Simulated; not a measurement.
# Cl4Rb2Ti, PBE: a self-consistent calculation at fixed positions

Program: an electronic-structure code (development build), plane waves with its own PAW datasets. The cell is a known structure type with other elements put in, at an estimated volume. It was generated, and needn't be a real material.

## Input

Lengths are in Å, energies in eV and positions fractional. Keys for the starting density, mixing and convergence are left out.

```yaml
crystal:
  lattice:
    - [0.0, 5.08680796, 0.0]
    - [5.08680796, 0.0, 0.0]
    - [2.54340348, 2.54340348, -8.12881995]
  atoms:
    - { symbol: Cl, position: [0.1546, 0.1546, 0.6908] }
    - { symbol: Cl, position: [0.8454, 0.8454, 0.3092] }
    - { symbol: Rb, position: [0.3551, 0.3551, 0.2898] }
    - { symbol: Rb, position: [0.6449, 0.6449, 0.7102] }
    - { symbol: Cl, position: [0.5, 0.0, 0.0] }
    - { symbol: Cl, position: [0.0, 0.5, 0.0] }
    - { symbol: Ti, position: [0.0, 0.0, 0.0] }
kpoints:
  mp_grid: { grid: [4, 4, 3], shift: [0.0, 0.0, 0.0] }
magnetization:
  spin_polarized: false
scf:
  occupations: { method: fermi_dirac }
  lower_state_search: "off"
hamiltonian:
  pseudopotentials: { kind: paw }
  xc: pbe
basis:
  ecutwfc: 420
```

## Result

- Free energy: -13363.9803 eV per cell, -1909.1400 eV per atom (its zero depends on the PAW datasets)
- Energy extrapolated to zero smearing: -13363.8649 eV per cell
- Valence electrons: 58
- k-points at the start of the run: 17
- Spin: not polarised

Electrons near each atom are the smooth valence density's integral over a sphere (radii in Å: Cl 1.28, Rb 1.40, Ti 1.40). The spheres may overlap, only waves up to 11 Å⁻¹ are summed, and the values aren't ionic charges.

| Atom | Electrons |
|---|---|
| Cl 1 | 6.23 |
| Cl 2 | 6.23 |
| Rb 3 | 7.44 |
| Rb 4 | 7.44 |
| Cl 5 | 6.27 |
| Cl 6 | 6.27 |
| Ti 7 | 10.76 |

Long-wave Fourier components of the smooth valence density, as its integral over the cell times exp(-iG·r), in electrons:

| h k l | d, Å | Re | Im |
|---|---|---|---|
| 0 0 1 | 8.129 | 15.3 | 0.00 |
| 0 1 0 | 4.855 | 7.93 | 0.00 |
| 0 1 1 | 4.855 | 7.93 | 0.00 |
| 1 0 0 | 4.855 | 7.93 | 0.00 |
| 1 0 1 | 4.855 | 7.93 | 0.00 |
| 0 0 2 | 4.064 | 1.33 | 0.00 |
| 0 1 -1 | 3.709 | 9.07 | 0.00 |
| 1 0 -1 | 3.709 | 9.07 | 0.00 |
| 0 1 2 | 3.709 | 9.07 | 0.00 |
| 1 0 2 | 3.709 | 9.07 | 0.00 |
| 1 1 1 | 3.597 | 18.5 | 0.00 |
| 1 -1 0 | 3.597 | 18.5 | 0.00 |
| 1 1 0 | 3.289 | -5.43 | 0.00 |
| 1 1 2 | 3.289 | -5.43 | 0.00 |

This state isn't known to be the ground state.
